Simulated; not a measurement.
# Al4Hg2Se8, PBE: a self-consistent calculation at fixed positions

Program: an electronic-structure code (development build), plane waves with its own PAW datasets. The cell is a slab in vacuum. It was generated, and needn't be a real material.

## Input

Lengths are in Å, energies in eV and positions fractional. Keys for the starting density, mixing and convergence are left out.

```yaml
crystal:
  lattice:
    - [6.687383, 0.0, 0.0]
    - [0.603099, -7.815621, 0.0]
    - [0.0, 0.0, 20.99431558]
  atoms:
    - { symbol: Al, position: [0.734075, 0.085406, 0.44781655] }
    - { symbol: Al, position: [0.104744, 0.606114, 0.58601561] }
    - { symbol: Hg, position: [0.230297, 0.338645, 0.44528421] }
    - { symbol: Hg, position: [0.593563, 0.856454, 0.59126001] }
    - { symbol: Se, position: [0.420628, 0.590847, 0.40536408] }
    - { symbol: Se, position: [0.770559, 0.120307, 0.55615922] }
    - { symbol: Se, position: [0.887765, 0.828465, 0.4177985] }
    - { symbol: Se, position: [0.245617, 0.343952, 0.56060436] }
    - { symbol: Se, position: [0.410216, 0.055545, 0.40879169] }
    - { symbol: Se, position: [0.775828, 0.574462, 0.54865737] }
    - { symbol: Se, position: [0.861656, 0.330566, 0.40763712] }
    - { symbol: Se, position: [0.224305, 0.859693, 0.5518946] }
    - { symbol: Al, position: [0.232461, 0.822413, 0.44754576] }
    - { symbol: Al, position: [0.594975, 0.363298, 0.59463592] }
kpoints:
  mp_grid: { grid: [3, 3, 1], shift: [0.0, 0.0, 0.0] }
magnetization:
  spin_polarized: false
scf:
  occupations: { method: fermi_dirac }
hamiltonian:
  pseudopotentials: { kind: paw }
  xc: pbe
basis:
  ecutwfc: 420
```

## Result

- Free energy: -73532.5849 eV per cell, -5252.3275 eV per atom (its zero depends on the PAW datasets)
- Energy extrapolated to zero smearing: -73532.4986 eV per cell
- Valence electrons: 180
- k-points at the start of the run: 5
- Spin: not polarised

Electrons near each atom are the smooth valence density's integral over a sphere (radii in Å: Al 1.40, Hg 1.40, Se 1.40). The spheres may overlap, only waves up to 11 Å⁻¹ are summed, and the values aren't ionic charges.

| Atom | Electrons |
|---|---|
| Al 1 | 2.57 |
| Al 2 | 2.29 |
| Hg 3 | 18.78 |
| Hg 4 | 18.62 |
| Se 5 | 15.03 |
| Se 6 | 15.23 |
| Se 7 | 15.10 |
| Se 8 | 15.24 |
| Se 9 | 15.18 |
| Se 10 | 15.11 |
| Se 11 | 14.98 |
| Se 12 | 15.26 |
| Al 13 | 2.56 |
| Al 14 | 2.17 |

Long-wave Fourier components of the smooth valence density, as its integral over the cell times exp(-iG·r), in electrons:

| h k l | d, Å | Re | Im |
|---|---|---|---|
| 0 0 1 | 20.994 | -159 | -7.73 |
| 0 0 2 | 10.497 | 103 | 10.4 |
| 0 1 0 | 7.816 | 1.41 | -1.97 |
| 0 1 1 | 7.324 | -9.59 | 9.30 |
| 0 1 -1 | 7.324 | 8.16 | -3.64 |
| 0 0 3 | 6.998 | -31.5 | -5.14 |
| 1 0 0 | 6.668 | -10.3 | -2.20 |
| 1 0 1 | 6.355 | -0.76 | -0.31 |
| 1 0 -1 | 6.355 | 15.1 | 6.49 |
| 0 1 2 | 6.269 | 13.8 | -15.7 |
| 0 1 -2 | 6.269 | -16.1 | 5.91 |
| 1 0 2 | 5.628 | 14.5 | 0.35 |
| 1 0 -2 | 5.628 | -12.9 | -10.8 |
| 1 1 0 | 5.277 | -22.6 | -0.60 |

This state isn't known to be the ground state.
